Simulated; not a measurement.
# F6In2, B3LYP5: a self-consistent calculation at fixed positions

Program: an electronic-structure code (development build), plane waves with its own PAW datasets. The cell is strained, with displaced atoms. It was generated, and needn't be a real material.

## Input

Lengths are in Å, energies in eV and positions fractional. Keys for the starting density, mixing and convergence are left out.

```yaml
crystal:
  lattice:
    - [1.505233, -4.483353, -0.011786]
    - [-0.062273, 2.440244, -4.124785]
    - [6.094578, 4.317153, 0.029446]
  atoms:
    - { symbol: F, position: [0.827404, 0.756076, 0.752329] }
    - { symbol: F, position: [0.249389, 0.33377, 0.745031] }
    - { symbol: F, position: [0.66549, 0.165352, 0.753454] }
    - { symbol: F, position: [0.156133, 0.251508, 0.241442] }
    - { symbol: F, position: [0.73307, 0.659366, 0.233494] }
    - { symbol: F, position: [0.3349, 0.837983, 0.246845] }
    - { symbol: In, position: [0.98992, 0.996225, 0.001571] }
    - { symbol: In, position: [0.492658, 0.491637, 0.49515] }
kpoints:
  mp_grid: { grid: [3, 3, 2], shift: [0, 0, 0] }
magnetization:
  spin_polarized: false
scf:
  occupations: { method: fermi_dirac }
hamiltonian:
  pseudopotentials: { kind: paw }
  xc: b3lyp5
basis:
  ecutwfc: 420
```

## Result

The hybrid ran on the mesh above. Its free energy and density were then corrected to a 5×4×3 mesh, by adding the change that a BLYP run showed between the two meshes.

- Free energy: -16071.3219 eV per cell, -2008.9152 eV per atom (its zero depends on the PAW datasets)
- Valence electrons: 68
- k-points at the start of the run: 10
- Spin: not polarised

Electrons near each atom are the smooth valence density's integral over a sphere (radii in Å: F 0.96, In 1.40). The spheres may overlap, only waves up to 11 Å⁻¹ are summed, and the values aren't ionic charges.

| Atom | Electrons |
|---|---|
| F 1 | 6.68 |
| F 2 | 6.68 |
| F 3 | 6.68 |
| F 4 | 6.69 |
| F 5 | 6.69 |
| F 6 | 6.68 |
| In 7 | 10.99 |
| In 8 | 10.89 |

Long-wave Fourier components of the smooth valence density, as its integral over the cell times exp(-iG·r), in electrons:

| h k l | d, Å | Re | Im |
|---|---|---|---|
| 0 0 1 | 7.050 | 1.28 | -0.37 |
| 0 1 0 | 4.133 | 0.14 | -0.46 |
| 1 0 0 | 4.068 | -0.59 | 0.46 |
| 1 -1 -1 | 3.995 | 0.35 | 0.20 |
| 1 -1 0 | 3.872 | 26.6 | 1.35 |
| 0 1 1 | 3.859 | 26.1 | 1.69 |
| 1 0 -1 | 3.838 | 26.3 | 1.29 |
| 0 0 2 | 3.525 | -19.5 | -1.73 |
| 0 1 -1 | 3.330 | 7.57 | 0.53 |
| 1 0 1 | 3.276 | 7.41 | 1.78 |
| 1 -1 -2 | 3.181 | 7.07 | 0.69 |
| 1 -1 1 | 3.002 | 0.59 | 0.08 |
| 1 0 -2 | 2.941 | 0.74 | 0.68 |
| 0 1 2 | 2.936 | 0.14 | 0.24 |

This state isn't known to be the ground state.
